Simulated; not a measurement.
# MnO3Bi, PBE +U: a self-consistent calculation at fixed positions

Program: an electronic-structure code (development build), plane waves with its own PAW datasets. The cell is a known structure type with other elements put in, at an estimated volume. It was generated, and needn't be a real material.

## Input

Lengths are in Å, energies in eV and positions fractional. Keys for the starting density, mixing and convergence are left out.

```yaml
crystal:
  lattice:
    - [4.09887082, 0.0, 0.0]
    - [0.0, 4.09887082, 0.0]
    - [0.0, 0.0, 4.09887082]
  atoms:
    - { symbol: Mn, position: [0.0, 0.0, 0.0], spin: 4.0 }
    - { symbol: O, position: [0.5, 0.0, 0.0] }
    - { symbol: O, position: [0.0, 0.5, 0.0] }
    - { symbol: O, position: [0.0, 0.0, 0.5] }
    - { symbol: Bi, position: [0.5, 0.5, 0.5] }
kpoints:
  mp_grid: { grid: [5, 5, 5], shift: [0.5, 0.5, 0.5] }
magnetization:
  spin_polarized: true
scf:
  occupations: { method: fermi_dirac }
hamiltonian:
  pseudopotentials: { kind: paw }
  xc: pbe
  hubbard:
    projectors: all-electron-ortho-atomic
    sites: [{ species: Mn, l: d, u_eff: 2.55 }]
basis:
  ecutwfc: 420
```

## Result

- Free energy: -17994.9078 eV per cell, -3598.9816 eV per atom (its zero depends on the PAW datasets)
- Energy extrapolated to zero smearing: -17994.8958 eV per cell
- Valence electrons: 48
- k-points at the start of the run: 10
- Spin: collinear
- Total spin moment of the cell: about 4.0 μB

Electrons near each atom are the smooth valence density's integral over a sphere (radii in Å: Mn 1.40, O 0.95, Bi 1.40). The spheres may overlap, only waves up to 11 Å⁻¹ are summed, and the values aren't ionic charges. The spin moments are the program's own, from other spheres that don't overlap.

| Atom | Electrons | Spin moment, μB |
|---|---|---|
| Mn 1 | 14.64 | 3.54 |
| O 2 | 5.56 | -0.04 |
| O 3 | 5.56 | -0.04 |
| O 4 | 5.56 | -0.04 |
| Bi 5 | 12.28 | 0.04 |

Eigenvalues of the Hubbard occupation matrices (spin up; spin down):

- Mn 1 3d: 0.77 0.77 0.99 0.99 0.99; 0.07 0.07 0.07 0.18 0.18

Long-wave Fourier components of the smooth valence density, as the integral over the cell of the density times exp(-iG·r), in electrons:

| h k l | d, Å | Re | Im |
|---|---|---|---|
| 0 0 1 | 4.099 | 7.03 | 0.00 |
| 0 1 0 | 4.099 | 7.03 | 0.00 |
| 1 0 0 | 4.099 | 7.03 | 0.00 |
| 0 1 1 | 2.898 | 13.1 | 0.00 |
| 0 1 -1 | 2.898 | 13.1 | 0.00 |
| 1 0 1 | 2.898 | 13.1 | 0.00 |
| 1 0 -1 | 2.898 | 13.1 | 0.00 |
| 1 1 0 | 2.898 | 13.1 | 0.00 |
| 1 -1 0 | 2.898 | 13.1 | 0.00 |
| 1 1 1 | 2.366 | -8.15 | 0.00 |
| 1 1 -1 | 2.366 | -8.15 | 0.00 |
| 1 -1 1 | 2.366 | -8.15 | 0.00 |
| 1 -1 -1 | 2.366 | -8.15 | 0.00 |
| 0 0 2 | 2.049 | 21.6 | 0.00 |

This state isn't known to be the ground state.
